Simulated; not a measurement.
# B2O6Li2Cd2, RPBE: a self-consistent calculation at fixed positions

Program: an electronic-structure code (development build), plane waves with its own PAW datasets. The cell is a known structure type with other elements put in, at an estimated volume, with no exact symmetry. It was generated, and needn't be a real material.

## Input

Lengths are in Å, energies in eV and positions fractional. Keys for the starting density, mixing and convergence are left out.

```yaml
crystal:
  lattice:
    - [1.99195897, 4.10318354, 2.6648288]
    - [6.2014287, -0.0471692, 0.01836772]
    - [-0.05025906, 0.12743679, -5.30972601]
  atoms:
    - { symbol: B, position: [0.190543, 0.739672, 0.931269] }
    - { symbol: B, position: [0.807251, 0.263643, 0.073871] }
    - { symbol: O, position: [0.367172, 0.817645, 0.849949] }
    - { symbol: O, position: [0.626238, 0.181894, 0.135088] }
    - { symbol: O, position: [0.269482, 0.701968, 0.22813] }
    - { symbol: O, position: [0.73073, 0.301642, 0.782563] }
    - { symbol: Li, position: [0.427168, 0.333964, 0.365652] }
    - { symbol: Li, position: [0.57284, 0.664493, 0.63991] }
    - { symbol: Cd, position: [0.16071, 0.231865, 0.738116] }
    - { symbol: Cd, position: [0.848552, 0.765098, 0.260352] }
    - { symbol: O, position: [0.050298, 0.3199, 0.289887] }
    - { symbol: O, position: [0.958588, 0.683398, 0.714635] }
kpoints:
  mp_grid: { grid: [4, 3, 4], shift: [0.5, 0.0, 0.5] }
magnetization:
  spin_polarized: false
scf:
  occupations: { method: fermi_dirac }
hamiltonian:
  pseudopotentials: { kind: paw }
  xc: rpbe
basis:
  ecutwfc: 420
```

## Result

- Free energy: -20673.9820 eV per cell, -1722.8318 eV per atom (its zero depends on the PAW datasets)
- Energy extrapolated to zero smearing: -20673.9820 eV per cell
- Valence electrons: 88
- k-points at the start of the run: 24
- Spin: not polarised

Electrons near each atom are the smooth valence density's integral over a sphere (radii in Å: B 1.15, O 0.95, Li 1.40, Cd 1.40). The spheres may overlap, only waves up to 11 Å⁻¹ are summed, and the values aren't ionic charges.

| Atom | Electrons |
|---|---|
| B 1 | 5.02 |
| B 2 | 5.09 |
| O 3 | 5.82 |
| O 4 | 5.85 |
| O 5 | 5.84 |
| O 6 | 5.85 |
| Li 7 | 3.63 |
| Li 8 | 3.67 |
| Cd 9 | 18.68 |
| Cd 10 | 18.68 |
| O 11 | 5.85 |
| O 12 | 5.87 |

Long-wave Fourier components of the smooth valence density, as its integral over the cell times exp(-iG·r), in electrons:

| h k l | d, Å | Re | Im |
|---|---|---|---|
| 0 1 0 | 5.627 | -2.71 | 0.13 |
| 0 0 1 | 4.529 | 4.17 | 0.30 |
| 1 0 -1 | 4.436 | -24.2 | 1.64 |
| 1 1 0 | 4.341 | -13.7 | 0.70 |
| 1 0 0 | 4.181 | 16.6 | -0.93 |
| 1 1 -1 | 3.981 | -14.5 | 0.30 |
| 0 1 1 | 3.957 | 24.0 | 0.05 |
| 0 1 -1 | 3.215 | -14.3 | -0.62 |
| 1 -1 -1 | 3.136 | -9.03 | -0.69 |
| 1 2 0 | 2.987 | -16.3 | 0.72 |
| 1 -1 0 | 2.834 | 6.42 | -1.16 |
| 0 2 0 | 2.813 | -47.6 | -0.20 |
| 1 2 -1 | 2.686 | 8.53 | -0.26 |
| 1 1 1 | 2.668 | 26.9 | 0.37 |

This state isn't known to be the ground state.
